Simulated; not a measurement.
# EuPd3B, r2SCAN: a self-consistent calculation at fixed positions

Program: an electronic-structure code (development build), plane waves with its own PAW datasets. The cell is strained, with displaced atoms. It was generated, and needn't be a real material.

## Input

Lengths are in Å, energies in eV and positions fractional. Keys for the starting density, mixing and convergence are left out.

```yaml
crystal:
  lattice:
    - [4.238841, 0.122516, -0.016763]
    - [0.122516, 4.268183, 0.036318]
    - [-0.016763, 0.036318, 4.304691]
  atoms:
    - { symbol: Eu, position: [0.032703, 0.997765, 0.993456] }
    - { symbol: Pd, position: [0.030545, 0.507752, 0.483715] }
    - { symbol: Pd, position: [0.518309, 0.003757, 0.496367] }
    - { symbol: Pd, position: [0.46497, 0.50508, 0.994617] }
    - { symbol: B, position: [0.49781, 0.489613, 0.535906] }
kpoints:
  mp_grid: { grid: [4, 4, 4], shift: [0.0, 0.5, 0.0] }
magnetization:
  spin_polarized: false
scf:
  occupations: { method: fermi_dirac }
  lower_state_search: standard
hamiltonian:
  pseudopotentials: { kind: paw }
  xc: r2scan
basis:
  ecutwfc: 500
```

## Result

- Free energy: -29889.0441 eV per cell, -5977.8088 eV per atom (its zero depends on the PAW datasets)
- Energy extrapolated to zero smearing: -29888.9528 eV per cell
- Valence electrons: 74
- k-points at the start of the run: 32
- Spin: not polarised

Electrons near each atom are the smooth valence density's integral over a sphere (radii in Å: Eu 1.40, Pd 1.40, B 1.15). The spheres may overlap, only waves up to 11 Å⁻¹ are summed, and the values aren't ionic charges.

| Atom | Electrons |
|---|---|
| Eu 1 | 14.81 |
| Pd 2 | 17.60 |
| Pd 3 | 17.55 |
| Pd 4 | 17.62 |
| B 5 | 3.25 |

Long-wave Fourier components of the smooth valence density, as its integral over the cell times exp(-iG·r), in electrons:

| h k l | d, Å | Re | Im |
|---|---|---|---|
| 0 0 1 | 4.304 | -3.95 | -0.33 |
| 0 1 0 | 4.262 | -4.03 | 0.86 |
| 1 0 0 | 4.234 | -4.13 | -6.79 |
| 1 1 0 | 3.094 | -0.64 | 5.01 |
| 0 1 1 | 3.055 | -0.80 | 0.92 |
| 1 0 -1 | 3.031 | -0.48 | -2.39 |
| 1 0 1 | 3.005 | -0.54 | -4.87 |
| 0 1 -1 | 3.003 | -0.94 | -0.27 |
| 1 -1 0 | 2.921 | -1.23 | 3.43 |
| 1 1 1 | 2.520 | 36.4 | -1.39 |
| 1 1 -1 | 2.505 | 35.6 | -5.57 |
| 1 -1 -1 | 2.437 | 34.7 | -3.53 |
| 1 -1 1 | 2.397 | 34.4 | 0.53 |
| 0 0 2 | 2.152 | 31.5 | 2.86 |

This state isn't known to be the ground state.
